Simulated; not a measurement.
# TaAl3, r2SCAN: a self-consistent calculation at fixed positions

Program: an electronic-structure code (development build), plane waves with its own PAW datasets. The cell is a slab in vacuum. It was generated, and needn't be a real material.

## Input

Lengths are in Å, energies in eV and positions fractional. Keys for the starting density, mixing and convergence are left out.

```yaml
crystal:
  lattice:
    - [3.641008, 0.0, 0.0]
    - [0.004652, 3.866892, 0.0]
    - [0.0, 0.0, 18.87432071]
  atoms:
    - { symbol: Ta, position: [0.619377, 0.580411, 0.45275143] }
    - { symbol: Al, position: [0.121357, 0.145748, 0.45034733] }
    - { symbol: Al, position: [0.071749, 0.682138, 0.54965267] }
    - { symbol: Al, position: [0.640176, 0.143027, 0.54902358] }
kpoints:
  mp_grid: { grid: [5, 5, 1], shift: [0.5, 0.0, 0.0] }
magnetization:
  spin_polarized: false
scf:
  occupations: { method: fermi_dirac }
  lower_state_search: "off"
hamiltonian:
  pseudopotentials: { kind: paw }
  xc: r2scan
efield:
  axis: 3
  dipole_correction: true
  amplitude: -0.201
basis:
  ecutwfc: 500
```

## Result

- Free energy: -11562.1422 eV per cell, -2890.5356 eV per atom (its zero depends on the PAW datasets)
- Energy extrapolated to zero smearing: -11562.1273 eV per cell
- Valence electrons: 22
- k-points at the start of the run: 13
- Spin: not polarised

Electrons near each atom are the smooth valence density's integral over a sphere (radii in Å: Ta 1.40, Al 1.40). The spheres may overlap, only waves up to 11 Å⁻¹ are summed, and the values aren't ionic charges.

| Atom | Electrons |
|---|---|
| Ta 1 | 11.45 |
| Al 2 | 2.57 |
| Al 3 | 2.44 |
| Al 4 | 2.47 |

Long-wave Fourier components of the smooth valence density, as its integral over the cell times exp(-iG·r), in electrons:

| h k l | d, Å | Re | Im |
|---|---|---|---|
| 0 0 1 | 18.874 | -20.4 | -2.83 |
| 0 0 2 | 9.437 | 16.2 | 5.24 |
| 0 0 3 | 6.291 | -10.8 | -6.89 |
| 0 0 4 | 4.719 | 5.45 | 7.57 |
| 0 1 0 | 3.867 | -6.40 | 3.25 |
| 0 1 1 | 3.788 | 6.91 | -1.11 |
| 0 1 -1 | 3.788 | 5.27 | -5.09 |
| 0 0 5 | 3.775 | -1.19 | -7.31 |
| 1 0 0 | 3.641 | -4.79 | 5.09 |
| 0 1 2 | 3.578 | -6.76 | -0.99 |
| 0 1 -2 | 3.578 | -3.65 | 6.32 |
| 1 0 1 | 3.575 | 5.78 | -3.31 |
| 1 0 -1 | 3.575 | 3.35 | -6.37 |
| 1 0 2 | 3.397 | -6.21 | 1.29 |

This state isn't known to be the ground state.
